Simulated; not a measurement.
# Co2Sb2, r2SCAN +U: a self-consistent calculation at fixed positions

Program: an electronic-structure code (development build), plane waves with its own PAW datasets. The cell is a known structure type with other elements put in, at an estimated volume. It was generated, and needn't be a real material.

## Input

Lengths are in Å, energies in eV and positions fractional. Keys for the starting density, mixing and convergence are left out.

```yaml
crystal:
  lattice:
    - [5.50088716, 2.75044358, 2.75044358]
    - [2.75044358, 5.50088716, 2.75044358]
    - [2.75044358, 2.75044358, 5.50088716]
  atoms:
    - { symbol: Co, position: [0.0, 0.0, 0.0], spin: 4.0 }
    - { symbol: Co, position: [0.5, 0.5, 0.5], spin: 4.0 }
    - { symbol: Sb, position: [0.25, 0.25, 0.25] }
    - { symbol: Sb, position: [0.75, 0.75, 0.75] }
kpoints:
  mp_grid: { grid: [5, 5, 5], shift: [0.5, 0.5, 0.5] }
magnetization:
  spin_polarized: true
scf:
  occupations: { method: fermi_dirac }
hamiltonian:
  pseudopotentials: { kind: paw }
  xc: r2scan
  hubbard:
    projectors: all-electron-ortho-atomic
    sites: [{ species: Co, l: d, u_eff: 4.9 }]
basis:
  ecutwfc: 500
```

## Result

- Free energy: -23256.8743 eV per cell, -5814.2186 eV per atom (its zero depends on the PAW datasets)
- Energy extrapolated to zero smearing: -23256.8390 eV per cell
- Valence electrons: 64
- k-points at the start of the run: 63 (the crystal's symmetry wasn't imposed)
- Spin: collinear
- Total spin moment of the cell: about 4.0 μB

Electrons near each atom are the smooth valence density's integral over a sphere (radii in Å: Co 1.39, Sb 1.40). The spheres may overlap, only waves up to 11 Å⁻¹ are summed, and the values aren't ionic charges. The spin moments are the program's own, from other spheres that don't overlap.

| Atom | Electrons | Spin moment, μB |
|---|---|---|
| Co 1 | 16.34 | 2.02 |
| Co 2 | 16.34 | 2.02 |
| Sb 3 | 13.10 | -0.04 |
| Sb 4 | 13.10 | -0.04 |

Long-wave Fourier components of the smooth valence density, as the integral over the cell of the density times exp(-iG·r), in electrons:

| h k l | d, Å | Re | Im |
|---|---|---|---|
| 2 2 2 | 3.176 | 7.33 | 0.00 |
| 0 1 1 | 3.176 | 7.31 | 0.00 |
| 1 0 1 | 3.176 | 7.29 | 0.00 |
| 1 1 0 | 3.176 | 7.29 | 0.00 |
| 1 2 1 | 2.750 | 40.4 | 0.00 |
| 2 1 1 | 2.750 | 40.4 | 0.00 |
| 1 1 2 | 2.750 | 40.4 | 0.00 |
| 1 -1 0 | 1.945 | 30.1 | 0.00 |
| 2 3 3 | 1.945 | 30.1 | 0.00 |
| 3 2 3 | 1.945 | 30.1 | 0.00 |
| 3 3 2 | 1.945 | 30.1 | 0.00 |
| 0 1 -1 | 1.945 | 30.0 | 0.00 |
| 1 0 -1 | 1.945 | 30.1 | 0.00 |
| 3 4 3 | 1.659 | 7.04 | 0.00 |

This state isn't known to be the ground state.
